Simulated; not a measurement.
# Au2TmSi2, RPBE: a self-consistent calculation at fixed positions

Program: an electronic-structure code (development build), plane waves with its own PAW datasets. The cell is a known structure type with other elements put in, at an estimated volume. It was generated, and needn't be a real material.

## Input

Lengths are in Å, energies in eV and positions fractional. Keys for the starting density, mixing and convergence are left out.

```yaml
crystal:
  lattice:
    - [0.0, 4.222474, 0.0]
    - [4.222474, 0.0, 0.0]
    - [2.111237, 2.111237, -5.059208]
  atoms:
    - { symbol: Au, position: [0.75, 0.25, 0.5] }
    - { symbol: Au, position: [0.25, 0.75, 0.5] }
    - { symbol: Tm, position: [0.0, 0.0, 0.0] }
    - { symbol: Si, position: [0.39, 0.39, 0.22] }
    - { symbol: Si, position: [0.61, 0.61, 0.78] }
kpoints:
  mp_grid: { grid: [5, 5, 4], shift: [0.0, 0.0, 0.5] }
magnetization:
  spin_polarized: false
scf:
  occupations: { method: fermi_dirac }
  lower_state_search: "off"
hamiltonian:
  pseudopotentials: { kind: paw }
  xc: rpbe
basis:
  ecutwfc: 420
```

## Result

- Free energy: -40530.4639 eV per cell, -8106.0928 eV per atom (its zero depends on the PAW datasets)
- Energy extrapolated to zero smearing: -40530.2681 eV per cell
- Valence electrons: 69
- k-points at the start of the run: 30
- Spin: not polarised

Electrons near each atom are the smooth valence density's integral over a sphere (radii in Å: Au 1.40, Tm 1.40, Si 1.40). The spheres may overlap, only waves up to 11 Å⁻¹ are summed, and the values aren't ionic charges.

| Atom | Electrons |
|---|---|
| Au 1 | 18.05 |
| Au 2 | 18.05 |
| Tm 3 | 20.87 |
| Si 4 | 3.73 |
| Si 5 | 3.73 |

Long-wave Fourier components of the smooth valence density, as its integral over the cell times exp(-iG·r), in electrons:

| h k l | d, Å | Re | Im |
|---|---|---|---|
| 0 0 1 | 5.059 | -11.0 | 0.00 |
| 0 1 0 | 3.897 | 15.0 | 0.00 |
| 0 1 1 | 3.897 | 15.0 | 0.00 |
| 1 0 0 | 3.897 | 15.0 | 0.00 |
| 1 0 1 | 3.897 | 15.0 | 0.00 |
| 1 1 1 | 2.986 | -5.51 | 0.00 |
| 1 -1 0 | 2.986 | -5.51 | 0.00 |
| 0 1 2 | 2.635 | 15.1 | 0.00 |
| 0 1 -1 | 2.635 | 15.1 | 0.00 |
| 1 0 2 | 2.635 | 15.1 | 0.00 |
| 1 0 -1 | 2.635 | 15.1 | 0.00 |
| 1 1 0 | 2.571 | 34.6 | 0.00 |
| 1 1 2 | 2.571 | 34.6 | 0.00 |
| 1 -1 1 | 2.571 | 34.6 | 0.00 |

This state isn't known to be the ground state.
